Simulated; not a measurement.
# Se8Ga2Zr3Na, a composed functional: a self-consistent calculation at fixed positions

Program: an electronic-structure code (development build), plane waves with its own PAW datasets. The cell is a known structure type with other elements put in, at an estimated volume. It was generated, and needn't be a real material.

## Input

Lengths are in Å, energies in eV and positions fractional. Keys for the starting density, mixing and convergence are left out.

```yaml
crystal:
  lattice:
    - [7.952833, 0.0, 0.0]
    - [-3.976417, 6.887356, 0.0]
    - [0.0, 0.0, 6.40967]
  atoms:
    - { symbol: Se, position: [0.33333, 0.66667, 0.76685] }
    - { symbol: Se, position: [0.66667, 0.33333, 0.23315] }
    - { symbol: Se, position: [0.65026, 0.82513, 0.23565] }
    - { symbol: Se, position: [0.17487, 0.82513, 0.23565] }
    - { symbol: Se, position: [0.17487, 0.34974, 0.23565] }
    - { symbol: Se, position: [0.82513, 0.65026, 0.76435] }
    - { symbol: Se, position: [0.82513, 0.17487, 0.76435] }
    - { symbol: Se, position: [0.34974, 0.17487, 0.76435] }
    - { symbol: Ga, position: [0.33333, 0.66667, 0.39265] }
    - { symbol: Ga, position: [0.66667, 0.33333, 0.60735] }
    - { symbol: Zr, position: [0.5, 0.0, 0.0] }
    - { symbol: Zr, position: [0.0, 0.5, 0.0] }
    - { symbol: Zr, position: [0.5, 0.5, 0.0] }
    - { symbol: Na, position: [0.0, 0.0, 0.5] }
kpoints:
  mp_grid: { grid: [3, 3, 3], shift: [0.0, 0.0, 0.5] }
magnetization:
  spin_polarized: false
scf:
  occupations: { method: fermi_dirac }
  lower_state_search: "off"
hamiltonian:
  pseudopotentials: { kind: paw }
  xc: { exchange: { b88: 0.87, rpbe: 0.13 }, correlation: pbe }
basis:
  ecutwfc: 420
```

## Result

- Free energy: -65515.4085 eV per cell, -4679.6720 eV per atom (its zero depends on the PAW datasets)
- Energy extrapolated to zero smearing: -65515.2838 eV per cell
- Valence electrons: 199
- k-points at the start of the run: 7
- Spin: not polarised

Electrons near each atom are the smooth valence density's integral over a sphere (radii in Å: Se 1.40, Ga 1.40, Zr 1.40, Na 1.40). The spheres may overlap, only waves up to 11 Å⁻¹ are summed, and the values aren't ionic charges.

| Atom | Electrons |
|---|---|
| Se 1 | 15.19 |
| Se 2 | 15.19 |
| Se 3 | 15.16 |
| Se 4 | 15.16 |
| Se 5 | 15.16 |
| Se 6 | 15.16 |
| Se 7 | 15.16 |
| Se 8 | 15.16 |
| Ga 9 | 12.24 |
| Ga 10 | 12.24 |
| Zr 11 | 10.00 |
| Zr 12 | 10.00 |
| Zr 13 | 10.00 |
| Na 14 | 8.26 |

Long-wave Fourier components of the smooth valence density, as its integral over the cell times exp(-iG·r), in electrons:

| h k l | d, Å | Re | Im |
|---|---|---|---|
| 0 1 0 | 6.887 | -19.0 | 0.00 |
| 1 0 0 | 6.887 | -19.0 | 0.00 |
| 1 -1 0 | 6.887 | -19.0 | 0.00 |
| 0 0 1 | 6.410 | 14.2 | 0.00 |
| 0 1 1 | 4.692 | 6.23 | 0.00 |
| 0 1 -1 | 4.692 | -23.1 | 0.00 |
| 1 0 1 | 4.692 | -23.1 | 0.00 |
| 1 0 -1 | 4.692 | 6.23 | 0.00 |
| 1 -1 1 | 4.692 | 6.23 | 0.00 |
| 1 -1 -1 | 4.692 | -23.1 | 0.00 |
| 1 1 0 | 3.976 | 20.6 | 0.00 |
| 1 -2 0 | 3.976 | 20.6 | 0.00 |
| 2 -1 0 | 3.976 | 20.6 | 0.00 |
| 0 2 0 | 3.444 | -29.4 | 0.00 |

This state isn't known to be the ground state.
